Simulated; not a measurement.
# Sr2Ti, LDA: a self-consistent calculation at fixed positions

Program: an electronic-structure code (development build), plane waves with its own PAW datasets. The cell is a known structure type with other elements put in, at an estimated volume. It was generated, and needn't be a real material.

## Input

Lengths are in Å, energies in eV and positions fractional. Keys for the starting density, mixing and convergence are left out.

```yaml
crystal:
  lattice:
    - [3.81405093, 0.0, 0.0]
    - [-1.90702547, 3.30306698, 0.0]
    - [0.0, 0.0, 6.44776706]
  atoms:
    - { symbol: Sr, position: [0.3333, 0.6667, 0.25] }
    - { symbol: Sr, position: [0.6667, 0.3333, 0.75] }
    - { symbol: Ti, position: [0.0, 0.0, 0.0] }
kpoints:
  mp_grid: { grid: [5, 5, 3], shift: [0.0, 0.0, 0.0] }
magnetization:
  spin_polarized: false
scf:
  occupations: { method: fermi_dirac }
  lower_state_search: "off"
hamiltonian:
  pseudopotentials: { kind: paw }
  xc: lda
basis:
  ecutwfc: 420
```

## Result

- Free energy: -9334.9373 eV per cell, -3111.6458 eV per atom (its zero depends on the PAW datasets)
- Energy extrapolated to zero smearing: -9334.8360 eV per cell
- Valence electrons: 32
- k-points at the start of the run: 24
- Spin: not polarised

Electrons near each atom are the smooth valence density's integral over a sphere (radii in Å: Sr 1.40, Ti 1.40). The spheres may overlap, only waves up to 11 Å⁻¹ are summed, and the values aren't ionic charges.

| Atom | Electrons |
|---|---|
| Sr 1 | 8.33 |
| Sr 2 | 8.33 |
| Ti 3 | 11.12 |

Long-wave Fourier components of the smooth valence density, as its integral over the cell times exp(-iG·r), in electrons:

| h k l | d, Å | Re | Im |
|---|---|---|---|
| 0 0 1 | 6.448 | 10.7 | 0.00 |
| 0 1 0 | 3.303 | 2.77 | 0.00 |
| 1 0 0 | 3.303 | 2.77 | 0.00 |
| 1 -1 0 | 3.303 | 2.77 | 0.00 |
| 0 0 2 | 3.224 | -2.31 | 0.00 |
| 0 1 1 | 2.940 | 14.9 | 0.00 |
| 0 1 -1 | 2.940 | -0.63 | 0.00 |
| 1 0 1 | 2.940 | -0.63 | 0.00 |
| 1 0 -1 | 2.940 | 14.9 | 0.00 |
| 1 -1 1 | 2.940 | 14.9 | 0.00 |
| 1 -1 -1 | 2.940 | -0.62 | 0.00 |
| 0 1 2 | 2.307 | 8.69 | 0.00 |
| 0 1 -2 | 2.307 | 8.99 | 0.00 |
| 1 0 2 | 2.307 | 8.99 | 0.00 |

This state isn't known to be the ground state.
